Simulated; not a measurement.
# La2Al2O6, r2SCAN: a self-consistent calculation at fixed positions

Program: an electronic-structure code (development build), plane waves with its own PAW datasets. The cell is a slab in vacuum. It was generated, and needn't be a real material.

## Input

Lengths are in Å, energies in eV and positions fractional. Keys for the starting density, mixing and convergence are left out.

```yaml
crystal:
  lattice:
    - [5.418674, 0.0, 0.0]
    - [-0.034125, 7.666648, 0.0]
    - [0.0, 0.0, 10.577418]
  atoms:
    - { symbol: La, position: [0.893424, 0.863619, 0.174949] }
    - { symbol: La, position: [0.859866, 0.381313, 0.198111] }
    - { symbol: Al, position: [0.389653, 0.615192, 0.183393] }
    - { symbol: Al, position: [0.314966, 0.144441, 0.202829] }
    - { symbol: O, position: [0.319288, 0.37435, 0.202581] }
    - { symbol: O, position: [0.057294, 0.690649, 0.052108] }
    - { symbol: O, position: [0.649024, 0.127494, 0.049135] }
    - { symbol: O, position: [0.424776, 0.86529, 0.213015] }
    - { symbol: O, position: [0.15632, 0.089867, 0.073653] }
    - { symbol: O, position: [0.649031, 0.655439, 0.05614] }
kpoints:
  mp_grid: { grid: [4, 3, 1], shift: [0.0, 0.5, 0.0] }
magnetization:
  spin_polarized: false
scf:
  occupations: { method: fermi_dirac }
  lower_state_search: "off"
hamiltonian:
  pseudopotentials: { kind: paw }
  xc: r2scan
basis:
  ecutwfc: 500
```

## Result

- Free energy: -17021.2225 eV per cell, -1702.1222 eV per atom (its zero depends on the PAW datasets)
- Energy extrapolated to zero smearing: -17021.1476 eV per cell
- Valence electrons: 64
- k-points at the start of the run: 7
- Spin: not polarised

Electrons near each atom are the smooth valence density's integral over a sphere (radii in Å: La 1.40, Al 1.40, O 0.95). The spheres may overlap, only waves up to 11 Å⁻¹ are summed, and the values aren't ionic charges.

| Atom | Electrons |
|---|---|
| La 1 | 8.40 |
| La 2 | 8.07 |
| Al 3 | 2.54 |
| Al 4 | 3.43 |
| O 5 | 5.77 |
| O 6 | 5.57 |
| O 7 | 5.36 |
| O 8 | 5.58 |
| O 9 | 5.64 |
| O 10 | 5.52 |

Long-wave Fourier components of the smooth valence density, as its integral over the cell times exp(-iG·r), in electrons:

| h k l | d, Å | Re | Im |
|---|---|---|---|
| 0 0 1 | 10.577 | 35.2 | -42.3 |
| 0 1 0 | 7.667 | 2.71 | 3.78 |
| 0 1 1 | 6.208 | 4.27 | 3.13 |
| 0 1 -1 | 6.208 | 1.99 | 4.31 |
| 1 0 0 | 5.419 | 2.99 | 2.51 |
| 0 0 2 | 5.289 | -5.63 | -33.2 |
| 1 0 1 | 4.823 | 2.80 | 2.00 |
| 1 0 -1 | 4.823 | 3.19 | 4.84 |
| 1 -1 0 | 4.434 | 2.32 | -3.33 |
| 1 1 0 | 4.416 | -3.36 | -0.33 |
| 0 1 2 | 4.353 | 5.42 | 0.36 |
| 0 1 -2 | 4.353 | 0.63 | 5.21 |
| 1 -1 1 | 4.090 | 2.33 | -6.14 |
| 1 -1 -1 | 4.090 | 2.25 | -2.85 |

This state isn't known to be the ground state.
